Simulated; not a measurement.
# Ce4B4, revPBE: a self-consistent calculation at fixed positions

Program: an electronic-structure code (development build), plane waves with its own PAW datasets. The cell is a known structure type with other elements put in, at an estimated volume. It was generated, and needn't be a real material.

## Input

Lengths are in Å, energies in eV and positions fractional. Keys for the starting density, mixing and convergence are left out.

```yaml
crystal:
  lattice:
    - [0.0, 3.767527, 0.0]
    - [3.767527, 0.0, 0.0]
    - [1.883764, 1.883764, -10.23824]
  atoms:
    - { symbol: Ce, position: [0.197, 0.197, 0.606] }
    - { symbol: Ce, position: [0.947, 0.447, 0.106] }
    - { symbol: Ce, position: [0.553, 0.053, 0.894] }
    - { symbol: Ce, position: [0.803, 0.803, 0.394] }
    - { symbol: B, position: [0.352, 0.352, 0.296] }
    - { symbol: B, position: [0.102, 0.602, 0.796] }
    - { symbol: B, position: [0.398, 0.898, 0.204] }
    - { symbol: B, position: [0.648, 0.648, 0.704] }
kpoints:
  mp_grid: { grid: [5, 5, 2], shift: [0.0, 0.0, 0.0] }
magnetization:
  spin_polarized: false
scf:
  occupations: { method: methfessel_paxton, width: 0.0163 }
  lower_state_search: "off"
hamiltonian:
  pseudopotentials: { kind: paw }
  xc: revpbe
basis:
  ecutwfc: 420
```

## Result

- Free energy: -26957.4490 eV per cell, -3369.6811 eV per atom (its zero depends on the PAW datasets)
- Energy extrapolated to zero smearing: -26957.4489 eV per cell
- Valence electrons: 60
- k-points at the start of the run: 18
- Spin: not polarised

Electrons near each atom are the smooth valence density's integral over a sphere (radii in Å: Ce 1.40, B 1.15). The spheres may overlap, only waves up to 11 Å⁻¹ are summed, and the values aren't ionic charges.

| Atom | Electrons |
|---|---|
| Ce 1 | 9.45 |
| Ce 2 | 9.45 |
| Ce 3 | 9.45 |
| Ce 4 | 9.45 |
| B 5 | 2.61 |
| B 6 | 2.61 |
| B 7 | 2.61 |
| B 8 | 2.61 |

Long-wave Fourier components of the smooth valence density, as its integral over the cell times exp(-iG·r), in electrons:

| h k l | d, Å | Re | Im |
|---|---|---|---|
| 0 0 2 | 5.119 | -0.05 | 0.00 |
| 0 1 0 | 3.705 | 1.94 | -1.94 |
| 0 1 1 | 3.705 | 1.94 | 1.94 |
| 1 0 0 | 3.705 | 1.94 | 1.94 |
| 1 0 1 | 3.705 | 1.94 | -1.94 |
| 0 1 -1 | 3.298 | -5.88 | -5.88 |
| 1 0 2 | 3.298 | -5.88 | -5.88 |
| 0 1 2 | 3.298 | -5.88 | 5.88 |
| 1 0 -1 | 3.298 | -5.88 | 5.88 |
| 0 1 3 | 2.773 | 7.82 | 7.82 |
| 0 1 -2 | 2.773 | 7.82 | -7.82 |
| 1 0 3 | 2.773 | 7.82 | -7.82 |
| 1 0 -2 | 2.773 | 7.82 | 7.82 |
| 1 1 2 | 2.578 | -11.8 | 0.00 |

This state isn't known to be the ground state.
